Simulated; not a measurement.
# Ba4As4Zn2, r2SCAN0: a self-consistent calculation at fixed positions

Program: an electronic-structure code (development build), plane waves with its own PAW datasets. The cell is strained, with displaced atoms. It was generated, and needn't be a real material.

## Input

Lengths are in Å, energies in eV and positions fractional. Keys for the starting density, mixing and convergence are left out.

```yaml
crystal:
  lattice:
    - [-0.002191, 0.030159, 6.602081]
    - [6.753483, -3.46622, 3.28294]
    - [6.752701, 3.46043, -3.287428]
  atoms:
    - { symbol: Ba, position: [0.320814, 0.090826, 0.644223] }
    - { symbol: Ba, position: [0.677516, 0.919918, 0.358655] }
    - { symbol: Ba, position: [0.20564, 0.653939, 0.071233] }
    - { symbol: Ba, position: [0.789212, 0.323402, 0.941507] }
    - { symbol: As, position: [0.295649, 0.819762, 0.418831] }
    - { symbol: As, position: [0.726239, 0.201178, 0.634915] }
    - { symbol: As, position: [0.192497, 0.436203, 0.791802] }
    - { symbol: As, position: [0.805109, 0.571903, 0.190516] }
    - { symbol: Zn, position: [0.229775, 0.522787, 0.477971] }
    - { symbol: Zn, position: [0.774712, 0.515033, 0.522137] }
kpoints:
  mp_grid: { grid: [2, 2, 2], shift: [0, 0, 0] }
magnetization:
  spin_polarized: false
scf:
  occupations: { method: fermi_dirac }
hamiltonian:
  pseudopotentials: { kind: paw }
  xc: r2scan0
basis:
  ecutwfc: 500
```

## Result

The hybrid ran on the mesh above. Its free energy and density were then corrected to a 4×3×3 mesh, by adding the change that an r2SCAN run showed between the two meshes.

- Free energy: -49972.9698 eV per cell, -4997.2970 eV per atom (its zero depends on the PAW datasets)
- Valence electrons: 124
- k-points at the start of the run: 8
- Spin: not polarised

Electrons near each atom are the smooth valence density's integral over a sphere (radii in Å: Ba 1.40, As 1.40, Zn 1.40). The spheres may overlap, only waves up to 11 Å⁻¹ are summed, and the values aren't ionic charges.

| Atom | Electrons |
|---|---|
| Ba 1 | 7.37 |
| Ba 2 | 7.38 |
| Ba 3 | 7.33 |
| Ba 4 | 7.39 |
| As 5 | 14.13 |
| As 6 | 14.16 |
| As 7 | 14.21 |
| As 8 | 14.09 |
| Zn 9 | 11.33 |
| Zn 10 | 11.35 |

Long-wave Fourier components of the smooth valence density, as the integral over the cell of the density times exp(-iG·r), in electrons:

| h k l | d, Å | Re | Im |
|---|---|---|---|
| 0 1 1 | 6.753 | 28.9 | -4.43 |
| 0 1 0 | 6.187 | -31.3 | 1.58 |
| 0 0 1 | 6.182 | -29.6 | 3.64 |
| 1 0 -1 | 5.933 | 2.56 | 3.61 |
| 1 1 0 | 5.930 | -1.15 | -1.17 |
| 1 0 0 | 4.811 | 4.07 | 0.44 |
| 1 1 -1 | 4.767 | 9.14 | -0.55 |
| 1 -1 -1 | 3.920 | 25.3 | 2.69 |
| 1 1 1 | 3.916 | -20.1 | 5.65 |
| 1 2 0 | 3.895 | 23.2 | -6.22 |
| 1 0 -2 | 3.894 | -26.4 | -3.04 |
| 0 2 1 | 3.781 | -11.5 | -3.58 |
| 0 1 2 | 3.778 | -16.9 | 12.0 |
| 1 -1 -2 | 3.721 | 7.56 | -3.15 |

This state isn't known to be the ground state.
